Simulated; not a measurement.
# NbSnIr, a composed functional: a self-consistent calculation at fixed positions

Program: an electronic-structure code (development build), plane waves with its own PAW datasets. The cell is a known structure type with other elements put in, then strained and with its atoms displaced. It was generated, and needn't be a real material.

## Input

Lengths are in Å, energies in eV and positions fractional. Keys for the starting density, mixing and convergence are left out.

```yaml
crystal:
  lattice:
    - [-0.029291, 3.265582, 3.167825]
    - [3.234422, -0.01243, 3.150965]
    - [3.240696, 3.254995, -0.018704]
  atoms:
    - { symbol: Nb, position: [0.992534, 0.998762, 0.010121] }
    - { symbol: Sn, position: [0.259525, 0.232408, 0.262016] }
    - { symbol: Ir, position: [0.509588, 0.479869, 0.496375] }
kpoints:
  mp_grid: { grid: [3, 3, 3], shift: [0, 0, 0] }
magnetization:
  spin_polarized: false
scf:
  occupations: { method: fermi_dirac }
hamiltonian:
  pseudopotentials: { kind: paw }
  xc: { preset: r2scan0, exx: 0.07 }
basis:
  ecutwfc: 500
```

## Result

The hybrid ran on the mesh above. Its free energy and density were then corrected to a 5×5×5 mesh, by adding the change that an r2SCAN run showed between the two meshes.

- Free energy: -22547.8659 eV per cell, -7515.9553 eV per atom (its zero depends on the PAW datasets)
- Valence electrons: 44
- k-points at the start of the run: 14
- Spin: not polarised

Electrons near each atom are the smooth valence density's integral over a sphere (radii in Å: Nb 1.40, Sn 1.40, Ir 1.40). The spheres may overlap, only waves up to 11 Å⁻¹ are summed, and the values aren't ionic charges.

| Atom | Electrons |
|---|---|
| Nb 1 | 11.03 |
| Sn 2 | 12.58 |
| Ir 3 | 15.80 |

Long-wave Fourier components of the smooth valence density, as the integral over the cell of the density times exp(-iG·r), in electrons:

| h k l | d, Å | Re | Im |
|---|---|---|---|
| 1 0 0 | 3.749 | -4.34 | -8.46 |
| 0 0 1 | 3.734 | -4.49 | -10.4 |
| 0 1 0 | 3.723 | -2.59 | -11.0 |
| 1 1 1 | 3.704 | -3.47 | 8.37 |
| 1 0 1 | 3.266 | 9.34 | 0.67 |
| 0 1 1 | 3.252 | 9.10 | 0.88 |
| 1 1 0 | 3.169 | 8.94 | 0.64 |
| 1 -1 0 | 2.313 | 18.0 | -2.21 |
| 1 1 2 | 2.296 | 17.9 | -0.16 |
| 1 0 -1 | 2.282 | 17.8 | 0.02 |
| 0 1 -1 | 2.275 | 17.7 | 2.19 |
| 2 1 1 | 2.274 | 17.7 | -0.13 |
| 1 2 1 | 2.257 | 17.4 | 2.01 |
| 2 0 1 | 1.969 | -0.84 | 5.58 |

This state isn't known to be the ground state.
